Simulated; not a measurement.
# C2OH2, PBE: a self-consistent calculation at fixed positions

Program: an electronic-structure code (development build), plane waves with its own PAW datasets. The system is an isolated atom, molecule or cluster in a periodic box.

## Input

Lengths are in Å, energies in eV and positions fractional. Keys for the starting density, mixing and convergence are left out.

```yaml
crystal:
  lattice:
    - [11.069337, 0.0, 0.0]
    - [0.0, 11.145327, 0.0]
    - [0.0, 0.0, 9.669882]
  atoms:
    - { symbol: C, position: [0.551423988, 0.544927578, 0.474949532] }
    - { symbol: O, position: [0.624759772, 0.627318202, 0.429546152] }
    - { symbol: C, position: [0.451151892, 0.461413025, 0.510358835] }
    - { symbol: H, position: [0.46957459, 0.372681798, 0.494110106] }
    - { symbol: H, position: [0.375240228, 0.495228882, 0.570453848] }
kpoints:
  mp_grid: { grid: [1, 1, 1], shift: [0.0, 0.0, 0.0] }
magnetization:
  spin_polarized: false
scf:
  occupations: { method: fermi_dirac }
  lower_state_search: "off"
hamiltonian:
  pseudopotentials: { kind: paw }
  xc: pbe
basis:
  ecutwfc: 420
```

## Result

- Free energy: -1098.0142 eV per cell, -219.6028 eV per atom (its zero depends on the PAW datasets)
- Energy extrapolated to zero smearing: -1098.0142 eV per cell
- Valence electrons: 16
- k-points at the start of the run: 1
- Spin: not polarised

Electrons near each atom are the smooth valence density's integral over a sphere (radii in Å: C 1.06, O 0.95, H 0.66). The spheres may overlap, only waves up to 11 Å⁻¹ are summed, and the values aren't ionic charges.

| Atom | Electrons |
|---|---|
| C 1 | 4.29 |
| O 2 | 5.70 |
| C 3 | 4.36 |
| H 4 | 0.94 |
| H 5 | 0.84 |

Long-wave Fourier components of the smooth valence density, as its integral over the cell times exp(-iG·r), in electrons:

| h k l | d, Å | Re | Im |
|---|---|---|---|
| 0 1 0 | 11.145 | -13.1 | 3.72 |
| 1 0 0 | 11.069 | -13.0 | 3.41 |
| 0 0 1 | 9.670 | -14.5 | -2.53 |
| 1 1 0 | 7.854 | 7.12 | -4.48 |
| 1 -1 0 | 7.854 | 14.5 | 0.29 |
| 0 1 1 | 7.304 | 13.9 | -1.50 |
| 0 1 -1 | 7.304 | 9.90 | -4.86 |
| 1 0 1 | 7.282 | 14.0 | -1.14 |
| 1 0 -1 | 7.282 | 9.68 | -4.74 |
| 1 1 1 | 6.096 | -9.65 | 3.87 |
| 1 1 -1 | 6.096 | -3.59 | 3.77 |
| 1 -1 1 | 6.096 | -13.3 | -2.69 |
| 1 -1 -1 | 6.096 | -13.0 | 2.24 |
| 0 2 0 | 5.573 | 6.48 | -4.72 |

This state isn't known to be the ground state.
